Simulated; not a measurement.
# Ag10Si6, r2SCAN: a self-consistent calculation at fixed positions

Program: an electronic-structure code (development build), plane waves with its own PAW datasets. The cell is a slab in vacuum. It was generated, and needn't be a real material.

## Input

Lengths are in Å, energies in eV and positions fractional. Keys for the starting density, mixing and convergence are left out.

```yaml
crystal:
  lattice:
    - [8.708275, 0.0, 0.0]
    - [2.838338, -6.435131, 0.0]
    - [0.0, 0.0, 15.851175]
  atoms:
    - { symbol: Ag, position: [0.093893, 0.110103, 0.3781] }
    - { symbol: Ag, position: [0.887685, 0.38661, 0.163073] }
    - { symbol: Ag, position: [0.952727, 0.838994, 0.225394] }
    - { symbol: Ag, position: [0.747355, 0.78104, 0.014057] }
    - { symbol: Ag, position: [0.591998, 0.391814, 0.329121] }
    - { symbol: Ag, position: [0.39078, 0.633853, 0.112958] }
    - { symbol: Ag, position: [0.337404, 0.159342, 0.052013] }
    - { symbol: Ag, position: [0.542567, 0.918371, 0.264523] }
    - { symbol: Si, position: [0.406741, 0.173469, 0.406382] }
    - { symbol: Si, position: [0.194534, 0.024427, 0.200838] }
    - { symbol: Si, position: [0.081649, 0.586838, 0.083288] }
    - { symbol: Si, position: [0.284241, 0.74195, 0.291168] }
    - { symbol: Si, position: [0.650463, 0.170532, 0.136677] }
    - { symbol: Si, position: [0.855225, 0.57348, 0.344174] }
    - { symbol: Ag, position: [0.032814, 0.981763, 0.028432] }
    - { symbol: Ag, position: [0.242366, 0.37827, 0.237829] }
kpoints:
  mp_grid: { grid: [3, 3, 1], shift: [0.5, 0.0, 0.0] }
magnetization:
  spin_polarized: false
scf:
  occupations: { method: fermi_dirac }
  lower_state_search: "off"
hamiltonian:
  pseudopotentials: { kind: paw }
  xc: r2scan
basis:
  ecutwfc: 500
```

## Result

- Free energy: -79855.5944 eV per cell, -4990.9746 eV per atom (its zero depends on the PAW datasets)
- Energy extrapolated to zero smearing: -79855.4332 eV per cell
- Valence electrons: 214
- k-points at the start of the run: 5
- Spin: not polarised

Electrons near each atom are the smooth valence density's integral over a sphere (radii in Å: Ag 1.40, Si 1.40). The spheres may overlap, only waves up to 11 Å⁻¹ are summed, and the values aren't ionic charges.

| Atom | Electrons |
|---|---|
| Ag 1 | 17.85 |
| Ag 2 | 17.84 |
| Ag 3 | 17.89 |
| Ag 4 | 17.81 |
| Ag 5 | 17.83 |
| Ag 6 | 17.84 |
| Ag 7 | 17.82 |
| Ag 8 | 17.86 |
| Si 9 | 2.64 |
| Si 10 | 3.08 |
| Si 11 | 2.84 |
| Si 12 | 3.04 |
| Si 13 | 2.66 |
| Si 14 | 2.63 |
| Ag 15 | 17.83 |
| Ag 16 | 17.90 |

Long-wave Fourier components of the smooth valence density, as its integral over the cell times exp(-iG·r), in electrons:

| h k l | d, Å | Re | Im |
|---|---|---|---|
| 0 0 1 | 15.851 | 59.4 | -142 |
| 1 0 0 | 7.968 | 8.82 | -13.3 |
| 0 0 2 | 7.926 | -22.6 | -26.1 |
| 1 0 1 | 7.119 | -3.00 | -1.90 |
| 1 0 -1 | 7.119 | 19.1 | -0.07 |
| 0 1 0 | 6.435 | 17.1 | -4.57 |
| 1 1 0 | 6.434 | -7.24 | -6.91 |
| 0 1 1 | 5.963 | 0.02 | 24.6 |
| 0 1 -1 | 5.963 | 18.4 | 20.1 |
| 1 1 1 | 5.961 | -14.8 | 9.24 |
| 1 1 -1 | 5.961 | -10.0 | 6.51 |
| 1 0 2 | 5.619 | 0.29 | -7.01 |
| 1 0 -2 | 5.619 | 15.7 | 6.09 |
| 0 0 3 | 5.284 | 35.4 | -9.59 |

This state isn't known to be the ground state.
